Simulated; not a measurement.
# Ta2P2S2, PBE: a self-consistent calculation at fixed positions

Program: an electronic-structure code (development build), plane waves with its own PAW datasets. The cell is a known structure type with other elements put in, then strained and with its atoms displaced. It was generated, and needn't be a real material.

## Input

Lengths are in Å, energies in eV and positions fractional. Keys for the starting density, mixing and convergence are left out.

```yaml
crystal:
  lattice:
    - [-0.058635, 0.015415, 4.849932]
    - [3.42194, -0.090393, -0.042664]
    - [1.584112, 6.018916, -2.426919]
  atoms:
    - { symbol: Ta, position: [0.582319, 0.848733, 0.260916] }
    - { symbol: Ta, position: [0.413491, 0.094754, 0.774925] }
    - { symbol: P, position: [0.238576, 0.468094, 0.033303] }
    - { symbol: P, position: [0.79783, 0.562961, 0.041055] }
    - { symbol: S, position: [0.185527, 0.758743, 0.400777] }
    - { symbol: S, position: [0.758902, 0.20253, 0.584841] }
kpoints:
  mp_grid: { grid: [4, 5, 3], shift: [0.5, 0.0, 0.5] }
magnetization:
  spin_polarized: false
scf:
  occupations: { method: cold, width: 0.0121 }
  lower_state_search: "off"
hamiltonian:
  pseudopotentials: { kind: paw }
  xc: pbe
basis:
  ecutwfc: 420
```

## Result

- Free energy: -23183.2777 eV per cell, -3863.8796 eV per atom (its zero depends on the PAW datasets)
- Energy extrapolated to zero smearing: -23183.2777 eV per cell
- Valence electrons: 48
- k-points at the start of the run: 30
- Spin: not polarised

Electrons near each atom are the smooth valence density's integral over a sphere (radii in Å: Ta 1.40, P 1.39, S 1.32). The spheres may overlap, only waves up to 11 Å⁻¹ are summed, and the values aren't ionic charges.

| Atom | Electrons |
|---|---|
| Ta 1 | 11.44 |
| Ta 2 | 11.09 |
| P 3 | 4.97 |
| P 4 | 4.91 |
| S 5 | 5.43 |
| S 6 | 5.46 |

Long-wave Fourier components of the smooth valence density, as its integral over the cell times exp(-iG·r), in electrons:

| h k l | d, Å | Re | Im |
|---|---|---|---|
| 0 0 1 | 6.066 | 0.33 | -2.28 |
| 1 0 0 | 4.511 | -13.1 | 0.02 |
| 1 0 -1 | 4.494 | -6.21 | -0.82 |
| 0 1 0 | 3.335 | 7.29 | 2.45 |
| 0 1 1 | 3.246 | 8.95 | 2.34 |
| 1 0 1 | 3.114 | 2.83 | -1.67 |
| 1 0 -2 | 3.097 | 6.67 | 2.33 |
| 0 0 2 | 3.033 | -7.34 | 1.50 |
| 1 -1 -1 | 2.826 | -6.76 | 0.82 |
| 1 1 0 | 2.762 | -8.28 | -0.62 |
| 0 1 -1 | 2.680 | -12.5 | -2.62 |
| 1 -1 0 | 2.608 | -6.22 | 0.38 |
| 1 1 -1 | 2.551 | -2.08 | -0.24 |
| 0 1 2 | 2.546 | -11.4 | 0.77 |

This state isn't known to be the ground state.
